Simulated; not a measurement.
# SrSi6, a composed functional: a self-consistent calculation at fixed positions

Program: an electronic-structure code (development build), plane waves with its own PAW datasets. The cell is a known structure type with other elements put in, then strained and with its atoms displaced. It was generated, and needn't be a real material.

## Input

Lengths are in Å, energies in eV and positions fractional. Keys for the starting density, mixing and convergence are left out.

```yaml
crystal:
  lattice:
    - [5.063108, 0.045303, 0.063949]
    - [0.045303, 5.076709, -0.039145]
    - [0.063949, -0.039145, 4.978975]
  atoms:
    - { symbol: Sr, position: [0.992433, 0.008612, 0.99575] }
    - { symbol: Si, position: [0.496559, 0.491919, 0.223133] }
    - { symbol: Si, position: [0.502812, 0.491361, 0.785104] }
    - { symbol: Si, position: [0.206864, 0.491942, 0.504677] }
    - { symbol: Si, position: [0.794923, 0.495157, 0.48612] }
    - { symbol: Si, position: [0.50412, 0.204993, 0.497277] }
    - { symbol: Si, position: [0.484049, 0.795119, 0.501066] }
kpoints:
  mp_grid: { grid: [4, 4, 4], shift: [0.0, 0.0, 0.5] }
magnetization:
  spin_polarized: false
scf:
  occupations: { method: methfessel_paxton, width: 0.022 }
  lower_state_search: "off"
hamiltonian:
  pseudopotentials: { kind: paw }
  xc: { exchange: r2scan, correlation: pbe }
basis:
  ecutwfc: 500
```

## Result

- Free energy: -7376.6550 eV per cell, -1053.8079 eV per atom (its zero depends on the PAW datasets)
- Energy extrapolated to zero smearing: -7376.6549 eV per cell
- Valence electrons: 34
- k-points at the start of the run: 32
- Spin: not polarised

Electrons near each atom are the smooth valence density's integral over a sphere (radii in Å: Sr 1.40, Si 1.40). The spheres may overlap, only waves up to 11 Å⁻¹ are summed, and the values aren't ionic charges.

| Atom | Electrons |
|---|---|
| Sr 1 | 7.94 |
| Si 2 | 5.01 |
| Si 3 | 4.81 |
| Si 4 | 4.90 |
| Si 5 | 4.79 |
| Si 6 | 4.95 |
| Si 7 | 4.72 |

Long-wave Fourier components of the smooth valence density, as its integral over the cell times exp(-iG·r), in electrons:

| h k l | d, Å | Re | Im |
|---|---|---|---|
| 0 1 0 | 5.076 | -1.95 | -0.90 |
| 1 0 0 | 5.061 | -1.97 | 0.12 |
| 0 0 1 | 4.977 | -2.34 | -0.03 |
| 1 1 0 | 3.617 | 7.31 | 0.10 |
| 1 0 1 | 3.595 | 7.46 | 0.58 |
| 0 1 -1 | 3.582 | 7.28 | -0.46 |
| 1 -1 0 | 3.552 | 6.79 | 0.37 |
| 0 1 1 | 3.526 | 7.11 | 0.08 |
| 1 0 -1 | 3.504 | 7.00 | 0.24 |
| 1 1 1 | 2.936 | 5.63 | 0.12 |
| 1 -1 1 | 2.932 | 5.79 | 0.56 |
| 1 1 -1 | 2.916 | 5.66 | -0.11 |
| 1 -1 -1 | 2.852 | 5.62 | 0.31 |
| 0 2 0 | 2.538 | 5.33 | -0.13 |

This state isn't known to be the ground state.
